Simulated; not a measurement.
# Cu2S2Fe2O2, PBE: a self-consistent calculation at fixed positions

Program: an electronic-structure code (development build), plane waves with its own PAW datasets. The cell is strained, with displaced atoms. It was generated, and needn't be a real material.

## Input

Lengths are in Å, energies in eV and positions fractional. Keys for the starting density, mixing and convergence are left out.

```yaml
crystal:
  lattice:
    - [3.93733, 0.08017, 0.042629]
    - [0.08017, 3.68938, -0.042006]
    - [0.096425, -0.095016, 8.676102]
  atoms:
    - { symbol: Cu, position: [0.734949, 0.237013, 0.493862] }
    - { symbol: Cu, position: [0.25134, 0.772764, 0.490223] }
    - { symbol: S, position: [0.251451, 0.290199, 0.369086] }
    - { symbol: S, position: [0.738805, 0.754087, 0.654559] }
    - { symbol: Fe, position: [0.240851, 0.736383, 0.011223] }
    - { symbol: Fe, position: [0.754936, 0.252462, 0.003101] }
    - { symbol: O, position: [0.235534, 0.269768, 0.936839] }
    - { symbol: O, position: [0.712961, 0.819322, 0.086505] }
kpoints:
  mp_grid: { grid: [5, 5, 2], shift: [0.5, 0.5, 0.0] }
magnetization:
  spin_polarized: false
scf:
  occupations: { method: fermi_dirac }
  lower_state_search: "off"
hamiltonian:
  pseudopotentials: { kind: paw }
  xc: pbe
basis:
  ecutwfc: 420
```

## Result

- Free energy: -25146.0632 eV per cell, -3143.2579 eV per atom (its zero depends on the PAW datasets)
- Energy extrapolated to zero smearing: -25145.8680 eV per cell
- Valence electrons: 94
- k-points at the start of the run: 26
- Spin: not polarised

Electrons near each atom are the smooth valence density's integral over a sphere (radii in Å: Cu 1.40, S 1.32, Fe 1.40, O 0.95). The spheres may overlap, only waves up to 11 Å⁻¹ are summed, and the values aren't ionic charges.

| Atom | Electrons |
|---|---|
| Cu 1 | 18.93 |
| Cu 2 | 19.08 |
| S 3 | 5.65 |
| S 4 | 5.28 |
| Fe 5 | 15.93 |
| Fe 6 | 16.05 |
| O 7 | 5.63 |
| O 8 | 5.61 |

Long-wave Fourier components of the smooth valence density, as its integral over the cell times exp(-iG·r), in electrons:

| h k l | d, Å | Re | Im |
|---|---|---|---|
| 0 0 1 | 8.673 | -2.65 | -3.43 |
| 0 0 2 | 4.336 | 63.3 | 0.28 |
| 1 0 0 | 3.934 | -1.52 | -0.20 |
| 0 1 0 | 3.686 | 2.94 | -0.48 |
| 1 0 1 | 3.614 | 0.42 | 0.65 |
| 1 0 -1 | 3.552 | 4.11 | -0.51 |
| 0 1 -1 | 3.421 | -3.17 | 0.39 |
| 0 1 1 | 3.365 | -2.72 | -1.01 |
| 1 0 2 | 2.947 | 10.7 | -0.59 |
| 0 0 3 | 2.891 | -0.78 | -8.54 |
| 1 0 -2 | 2.881 | -11.6 | -2.66 |
| 0 1 -2 | 2.841 | -8.81 | -0.06 |
| 0 1 2 | 2.777 | 13.5 | -4.10 |
| 1 1 0 | 2.749 | 36.5 | 2.90 |

This state isn't known to be the ground state.
